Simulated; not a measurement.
# Ag4Te6Ge2, a composed functional: a self-consistent calculation at fixed positions

Program: an electronic-structure code (development build), plane waves with its own PAW datasets. The cell is a slab in vacuum. It was generated, and needn't be a real material.

## Input

Lengths are in Å, energies in eV and positions fractional. Keys for the starting density, mixing and convergence are left out.

```yaml
crystal:
  lattice:
    - [7.612824, 0.0, 0.0]
    - [3.447375, 6.691239, 0.0]
    - [0.0, 0.0, 21.54772987]
  atoms:
    - { symbol: Ag, position: [0.990827, 0.386845, 0.56247361] }
    - { symbol: Ag, position: [0.05393, 0.698714, 0.39447311] }
    - { symbol: Ag, position: [0.706793, 0.037288, 0.54888557] }
    - { symbol: Ag, position: [0.277776, 0.023661, 0.41255824] }
    - { symbol: Te, position: [0.28215, 0.715116, 0.44820344] }
    - { symbol: Te, position: [0.681824, 0.361779, 0.60552689] }
    - { symbol: Te, position: [0.910097, 0.408639, 0.4251581] }
    - { symbol: Te, position: [0.068559, 0.694641, 0.56527494] }
    - { symbol: Te, position: [0.667168, 0.098202, 0.43378978] }
    - { symbol: Te, position: [0.361102, 0.932863, 0.57457422] }
    - { symbol: Ge, position: [0.401255, 0.633038, 0.55245771] }
    - { symbol: Ge, position: [0.616424, 0.390234, 0.41677797] }
kpoints:
  mp_grid: { grid: [3, 3, 1], shift: [0.5, 0.5, 0.0] }
magnetization:
  spin_polarized: false
scf:
  occupations: { method: fermi_dirac }
  lower_state_search: "off"
hamiltonian:
  pseudopotentials: { kind: paw }
  xc: { exchange: r2scan, correlation: pbesol }
efield:
  axis: 3
  dipole_correction: true
basis:
  ecutwfc: 500
```

## Result

- Free energy: -81082.4149 eV per cell, -6756.8679 eV per atom (its zero depends on the PAW datasets)
- Energy extrapolated to zero smearing: -81082.4029 eV per cell
- Valence electrons: 200
- k-points at the start of the run: 5
- Spin: not polarised

Electrons near each atom are the smooth valence density's integral over a sphere (radii in Å: Ag 1.40, Te 1.40, Ge 1.40). The spheres may overlap, only waves up to 11 Å⁻¹ are summed, and the values aren't ionic charges.

| Atom | Electrons |
|---|---|
| Ag 1 | 18.05 |
| Ag 2 | 18.37 |
| Ag 3 | 18.13 |
| Ag 4 | 18.03 |
| Te 5 | 14.75 |
| Te 6 | 14.23 |
| Te 7 | 14.26 |
| Te 8 | 14.31 |
| Te 9 | 14.56 |
| Te 10 | 14.38 |
| Ge 11 | 13.75 |
| Ge 12 | 13.61 |

Long-wave Fourier components of the smooth valence density, as its integral over the cell times exp(-iG·r), in electrons:

| h k l | d, Å | Re | Im |
|---|---|---|---|
| 0 0 1 | 21.548 | -176 | -6.29 |
| 0 0 2 | 10.774 | 113 | 8.48 |
| 0 0 3 | 7.183 | -32.1 | -4.31 |
| 1 0 0 | 6.768 | 6.05 | -1.79 |
| 0 1 0 | 6.691 | -7.39 | 5.99 |
| 1 1 0 | 6.463 | 26.9 | 0.86 |
| 1 0 1 | 6.457 | -12.2 | -4.21 |
| 1 0 -1 | 6.457 | 3.41 | 7.97 |
| 0 1 1 | 6.390 | 8.68 | -9.08 |
| 0 1 -1 | 6.390 | 1.90 | -2.57 |
| 1 1 1 | 6.190 | -18.6 | -1.21 |
| 1 1 -1 | 6.190 | -28.1 | -1.31 |
| 1 0 2 | 5.731 | 11.6 | 5.92 |
| 1 0 -2 | 5.731 | -11.3 | -9.65 |

This state isn't known to be the ground state.
